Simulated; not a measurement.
# TeSe11Ru4Ge4, RPBE: a self-consistent calculation at fixed positions

Program: an electronic-structure code (development build), plane waves with its own PAW datasets. The cell is a crystal's, with a point defect. It was generated, and needn't be a real material.

## Input

Lengths are in Å, energies in eV and positions fractional. Keys for the starting density, mixing and convergence are left out.

```yaml
crystal:
  lattice:
    - [6.549926, 3.837887, -6.566199]
    - [-3.270814, 5.65462, -0.054817]
    - [3.368868, 1.878135, 6.636485]
  atoms:
    - { symbol: Te, position: [0.074075, 0.649838, 0.818562] }
    - { symbol: Se, position: [0.596712, 0.142803, 0.301306] }
    - { symbol: Se, position: [0.258783, 0.194481, 0.979321] }
    - { symbol: Se, position: [0.76466, 0.670134, 0.524127] }
    - { symbol: Se, position: [0.40737, 0.655535, 0.137402] }
    - { symbol: Se, position: [0.913411, 0.154929, 0.664522] }
    - { symbol: Se, position: [0.427773, 0.880706, 0.693713] }
    - { symbol: Se, position: [0.92646, 0.354536, 0.15092] }
    - { symbol: Se, position: [0.246299, 0.326498, 0.495924] }
    - { symbol: Se, position: [0.709382, 0.807951, 0.00624] }
    - { symbol: Se, position: [0.079045, 0.800119, 0.337923] }
    - { symbol: Se, position: [0.615837, 0.284127, 0.852409] }
    - { symbol: Ru, position: [0.16473, 0.505561, 0.155111] }
    - { symbol: Ru, position: [0.686161, 0.003443, 0.657684] }
    - { symbol: Ru, position: [0.340926, 0.009669, 0.348039] }
    - { symbol: Ru, position: [0.856522, 0.507816, 0.849041] }
    - { symbol: Ge, position: [0.435189, 0.495504, 0.638102] }
    - { symbol: Ge, position: [0.949382, 0.992558, 0.135826] }
    - { symbol: Ge, position: [0.067829, 0.974173, 0.898268] }
    - { symbol: Ge, position: [0.560373, 0.489272, 0.360004] }
kpoints:
  mp_grid: { grid: [2, 3, 3], shift: [0.5, 0.0, 0.5] }
magnetization:
  spin_polarized: false
scf:
  occupations: { method: cold, width: 0.0144 }
  lower_state_search: "off"
hamiltonian:
  pseudopotentials: { kind: paw }
  xc: rpbe
basis:
  ecutwfc: 420
```

## Result

- Free energy: -107959.3638 eV per cell, -5397.9682 eV per atom (its zero depends on the PAW datasets)
- Energy extrapolated to zero smearing: -107959.3642 eV per cell
- Valence electrons: 312
- k-points at the start of the run: 9
- Spin: not polarised

Electrons near each atom are the smooth valence density's integral over a sphere (radii in Å: Te 1.40, Se 1.40, Ru 1.40, Ge 1.40). The spheres may overlap, only waves up to 11 Å⁻¹ are summed, and the values aren't ionic charges.

| Atom | Electrons |
|---|---|
| Te 1 | 14.44 |
| Se 2 | 14.90 |
| Se 3 | 14.90 |
| Se 4 | 14.95 |
| Se 5 | 14.93 |
| Se 6 | 14.99 |
| Se 7 | 14.83 |
| Se 8 | 15.04 |
| Se 9 | 14.99 |
| Se 10 | 14.74 |
| Se 11 | 15.03 |
| Se 12 | 14.89 |
| Ru 13 | 14.91 |
| Ru 14 | 14.85 |
| Ru 15 | 14.61 |
| Ru 16 | 14.99 |
| Ge 17 | 12.91 |
| Ge 18 | 13.16 |
| Ge 19 | 13.48 |
| Ge 20 | 13.01 |

Long-wave Fourier components of the smooth valence density, as its integral over the cell times exp(-iG·r), in electrons:

| h k l | d, Å | Re | Im |
|---|---|---|---|
| 1 0 0 | 9.863 | 3.41 | 2.36 |
| 0 0 1 | 7.542 | 10.6 | 2.76 |
| 1 0 -1 | 6.612 | 64.4 | -2.24 |
| 0 1 0 | 6.532 | 0.38 | -0.80 |
| 1 0 1 | 5.517 | 8.23 | 0.12 |
| 1 1 0 | 5.463 | 0.82 | 10.8 |
| 1 -1 0 | 5.428 | 5.23 | 0.30 |
| 0 1 -1 | 4.971 | -3.41 | -5.26 |
| 2 0 0 | 4.931 | 7.58 | -2.70 |
| 0 1 1 | 4.904 | -0.46 | 6.58 |
| 1 1 -1 | 4.686 | -1.97 | -0.34 |
| 1 -1 -1 | 4.609 | -5.10 | 5.79 |
| 2 0 -1 | 4.530 | 15.7 | -1.81 |
| 1 -1 1 | 4.228 | -6.37 | 1.19 |

This state isn't known to be the ground state.
